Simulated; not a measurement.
# Ce3Pd2, PBE: a self-consistent calculation at fixed positions

Program: an electronic-structure code (development build), plane waves with its own PAW datasets. The system is an isolated atom, molecule or cluster in a periodic box.

## Input

Lengths are in Å, energies in eV and positions fractional. Keys for the starting density, mixing and convergence are left out.

```yaml
crystal:
  lattice:
    - [15.779765, 0.0, 0.0]
    - [0.0, 15.779765, 0.0]
    - [0.0, 0.0, 15.779765]
  atoms:
    - { symbol: Ce, position: [0.5, 0.5, 0.5] }
    - { symbol: Pd, position: [0.405407013, 0.594592987, 0.616340036] }
    - { symbol: Pd, position: [0.405407013, 0.594592987, 0.383659964] }
    - { symbol: Ce, position: [0.5, 0.5, 0.267319929] }
    - { symbol: Ce, position: [0.5, 0.5, 0.732680071] }
kpoints:
  mp_grid: { grid: [1, 1, 1], shift: [0.0, 0.0, 0.0] }
magnetization:
  spin_polarized: false
scf:
  occupations: { method: gaussian, width: 0.1639 }
  lower_state_search: "off"
hamiltonian:
  pseudopotentials: { kind: paw }
  xc: pbe
basis:
  ecutwfc: 420
```

## Result

- Free energy: -33662.6443 eV per cell, -6732.5289 eV per atom (its zero depends on the PAW datasets)
- Energy extrapolated to zero smearing: -33662.2622 eV per cell
- Valence electrons: 72
- k-points at the start of the run: 1
- Spin: not polarised

Electrons near each atom are the smooth valence density's integral over a sphere (radii in Å: Ce 1.40, Pd 1.40). The spheres may overlap, only waves up to 11 Å⁻¹ are summed, and the values aren't ionic charges.

| Atom | Electrons |
|---|---|
| Ce 1 | 9.36 |
| Pd 2 | 17.16 |
| Pd 3 | 17.16 |
| Ce 4 | 9.29 |
| Ce 5 | 9.29 |

Long-wave Fourier components of the smooth valence density, as its integral over the cell times exp(-iG·r), in electrons:

| h k l | d, Å | Re | Im |
|---|---|---|---|
| 0 0 1 | 15.780 | -40.6 | 0.00 |
| 0 1 0 | 15.780 | -63.7 | 20.0 |
| 1 0 0 | 15.780 | -63.7 | -20.0 |
| 0 1 1 | 11.158 | 35.1 | -14.6 |
| 0 1 -1 | 11.158 | 35.1 | -14.6 |
| 1 0 1 | 11.158 | 35.1 | 14.6 |
| 1 0 -1 | 11.158 | 35.1 | 14.6 |
| 1 1 0 | 11.158 | 67.8 | 0.00 |
| 1 -1 0 | 11.158 | 45.7 | 32.6 |
| 1 1 1 | 9.111 | -38.6 | 0.00 |
| 1 1 -1 | 9.111 | -38.6 | 0.00 |
| 1 -1 1 | 9.111 | -22.4 | -23.8 |
| 1 -1 -1 | 9.111 | -22.4 | -23.8 |
| 0 0 2 | 7.890 | -5.82 | 0.00 |

This state isn't known to be the ground state.
